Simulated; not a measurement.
# CaCd2, a composed functional: a self-consistent calculation at fixed positions

Program: an electronic-structure code (development build), plane waves with its own PAW datasets. The cell is a known structure type with other elements put in, at an estimated volume. It was generated, and needn't be a real material.

## Input

Lengths are in Å, energies in eV and positions fractional. Keys for the starting density, mixing and convergence are left out.

```yaml
crystal:
  lattice:
    - [2.493834, 4.319443, 0.0]
    - [-2.493834, 4.319443, 0.0]
    - [0.0, 0.0, 3.488301]
  atoms:
    - { symbol: Ca, position: [0.0, 0.0, 0.0] }
    - { symbol: Cd, position: [0.3333, 0.3334, 0.42] }
    - { symbol: Cd, position: [0.6667, 0.6666, 0.58] }
kpoints:
  mp_grid: { grid: [4, 4, 5], shift: [0.0, 0.0, 0.0] }
magnetization:
  spin_polarized: false
scf:
  occupations: { method: fermi_dirac }
  lower_state_search: "off"
hamiltonian:
  pseudopotentials: { kind: paw }
  xc: { exchange: b88, correlation: pbe }
basis:
  ecutwfc: 420
```

## Result

- Free energy: -18369.1130 eV per cell, -6123.0377 eV per atom (its zero depends on the PAW datasets)
- Energy extrapolated to zero smearing: -18369.0832 eV per cell
- Valence electrons: 50
- k-points at the start of the run: 27
- Spin: not polarised

Electrons near each atom are the smooth valence density's integral over a sphere (radii in Å: Ca 1.40, Cd 1.40). The spheres may overlap, only waves up to 11 Å⁻¹ are summed, and the values aren't ionic charges.

| Atom | Electrons |
|---|---|
| Ca 1 | 8.43 |
| Cd 2 | 18.78 |
| Cd 3 | 18.78 |

Long-wave Fourier components of the smooth valence density, as its integral over the cell times exp(-iG·r), in electrons:

| h k l | d, Å | Re | Im |
|---|---|---|---|
| 0 1 0 | 4.319 | -9.15 | 0.00 |
| 1 0 0 | 4.319 | -9.14 | 0.00 |
| 1 1 0 | 4.319 | -9.14 | 0.00 |
| 0 0 1 | 3.488 | -19.6 | 0.00 |
| 0 1 1 | 2.714 | 5.65 | 0.00 |
| 0 1 -1 | 2.714 | 26.5 | 0.00 |
| 1 0 1 | 2.714 | 5.64 | 0.00 |
| 1 0 -1 | 2.714 | 26.5 | 0.00 |
| 1 1 1 | 2.714 | 26.5 | 0.00 |
| 1 1 -1 | 2.714 | 5.64 | 0.00 |
| 1 -1 0 | 2.494 | 27.9 | 0.00 |
| 1 2 0 | 2.494 | 27.9 | 0.00 |
| 2 1 0 | 2.494 | 27.9 | 0.00 |
| 0 2 0 | 2.160 | -6.02 | 0.00 |

This state isn't known to be the ground state.
